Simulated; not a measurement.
# CaAl2Ge2, a composed functional: a self-consistent calculation at fixed positions

Program: an electronic-structure code (development build), plane waves with its own PAW datasets. The cell is strained, with displaced atoms. It was generated, and needn't be a real material.

## Input

Lengths are in Å, energies in eV and positions fractional. Keys for the starting density, mixing and convergence are left out.

```yaml
crystal:
  lattice:
    - [4.075811, 0.016933, 0.003516]
    - [-2.023241, 3.560164, 0.009597]
    - [0.006042, 0.022534, 7.106573]
  atoms:
    - { symbol: Ca, position: [0.034978, 0.07894, 0.98248] }
    - { symbol: Al, position: [0.359542, 0.679482, 0.638331] }
    - { symbol: Al, position: [0.65551, 0.317691, 0.360553] }
    - { symbol: Ge, position: [0.323946, 0.671331, 0.255792] }
    - { symbol: Ge, position: [0.69917, 0.316274, 0.727533] }
kpoints:
  mp_grid: { grid: [5, 5, 3], shift: [0.0, 0.5, 0.0] }
magnetization:
  spin_polarized: false
scf:
  occupations: { method: fermi_dirac }
  lower_state_search: "off"
hamiltonian:
  pseudopotentials: { kind: paw }
  xc: { exchange: { rpw86: 0.8, slater: 0.2 }, correlation: pbe }
basis:
  ecutwfc: 420
```

## Result

- Free energy: -11491.7318 eV per cell, -2298.3464 eV per atom (its zero depends on the PAW datasets)
- Energy extrapolated to zero smearing: -11491.7237 eV per cell
- Valence electrons: 44
- k-points at the start of the run: 38
- Spin: not polarised

Electrons near each atom are the smooth valence density's integral over a sphere (radii in Å: Ca 1.40, Al 1.40, Ge 1.40). The spheres may overlap, only waves up to 11 Å⁻¹ are summed, and the values aren't ionic charges.

| Atom | Electrons |
|---|---|
| Ca 1 | 8.52 |
| Al 2 | 2.24 |
| Al 3 | 2.22 |
| Ge 4 | 13.22 |
| Ge 5 | 13.33 |

Long-wave Fourier components of the smooth valence density, as its integral over the cell times exp(-iG·r), in electrons:

| h k l | d, Å | Re | Im |
|---|---|---|---|
| 0 0 1 | 7.106 | 3.50 | 0.80 |
| 0 1 0 | 3.568 | -4.57 | -3.46 |
| 0 0 2 | 3.553 | -15.0 | -0.78 |
| 1 0 0 | 3.552 | -3.00 | -0.74 |
| 1 -1 0 | 3.527 | -8.74 | 3.37 |
| 0 1 1 | 3.197 | 23.7 | -0.52 |
| 1 0 1 | 3.183 | -10.8 | -0.35 |
| 0 1 -1 | 3.181 | -11.2 | -3.13 |
| 1 0 -1 | 3.171 | 24.3 | -4.28 |
| 1 -1 -1 | 3.161 | -6.64 | 3.18 |
| 1 -1 1 | 3.157 | 21.1 | 1.26 |
| 0 1 2 | 2.526 | 9.66 | -0.55 |
| 1 0 2 | 2.518 | 13.9 | 0.31 |
| 0 1 -2 | 2.510 | 13.6 | -3.79 |

This state isn't known to be the ground state.
